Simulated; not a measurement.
# Ca2N, a composed functional: a self-consistent calculation at fixed positions

Program: an electronic-structure code (development build), plane waves with its own PAW datasets. The cell matches entry 2200084 of the Crystallography Open Database, at 1.022 times its volume per atom.

## Input

Lengths are in Å, energies in eV and positions fractional. Keys for the starting density, mixing and convergence are left out.

```yaml
crystal:
  lattice:
    - [1.826687, 3.163915, 0.0]
    - [-1.826687, 3.163915, 0.0]
    - [-1.826687, 1.054635, 6.369812]
  atoms:
    - { symbol: Ca, position: [0.26631, 0.46738, 0.79893] }
    - { symbol: Ca, position: [0.73369, 0.53262, 0.20107] }
    - { symbol: "N", position: [0.0, 0.0, 0.9999] }
kpoints:
  mp_grid: { grid: [4, 4, 2], shift: [0, 0, 0] }
magnetization:
  spin_polarized: false
scf:
  occupations: { method: fermi_dirac }
hamiltonian:
  pseudopotentials: { kind: paw }
  xc:
    exchange: pbe
    correlation: pbe
    exx: { coeff: 0.128, omega: 0.237 }
basis:
  ecutwfc: 420
```

## Result

The hybrid ran on the mesh above. Its free energy and density were then corrected to a 6×6×3 mesh, by adding the change that a PBE run showed between the two meshes.

- Free energy: -4020.5887 eV per cell, -1340.1962 eV per atom (its zero depends on the PAW datasets)
- Valence electrons: 25
- k-points at the start of the run: 14
- Spin: not polarised

Electrons near each atom are the smooth valence density's integral over a sphere (radii in Å: Ca 1.40, N 1.02). The spheres may overlap, only waves up to 11 Å⁻¹ are summed, and the values aren't ionic charges.

| Atom | Electrons |
|---|---|
| Ca 1 | 8.53 |
| Ca 2 | 8.53 |
| N 3 | 4.73 |

Long-wave Fourier components of the smooth valence density, as its integral over the cell times exp(-iG·r), in electrons:

| h k l | d, Å | Re | Im |
|---|---|---|---|
| 0 0 1 | 6.370 | 10.0 | 0.00 |
| 0 0 2 | 3.185 | -5.74 | 0.00 |
| 1 0 0 | 3.121 | 2.56 | 0.00 |
| 1 1 0 | 3.121 | 2.56 | 0.00 |
| 0 1 1 | 3.121 | 2.56 | 0.00 |
| 0 1 0 | 3.003 | -7.48 | 0.00 |
| 1 0 -1 | 3.003 | -7.48 | 0.00 |
| 1 1 1 | 3.003 | -7.48 | 0.00 |
| 1 0 1 | 2.638 | 12.4 | 0.00 |
| 1 1 -1 | 2.638 | 12.4 | 0.00 |
| 0 1 2 | 2.638 | 12.4 | 0.00 |
| 0 1 -1 | 2.437 | -1.82 | 0.00 |
| 1 0 -2 | 2.437 | -1.82 | 0.00 |
| 1 1 2 | 2.437 | -1.82 | 0.00 |

This state isn't known to be the ground state.
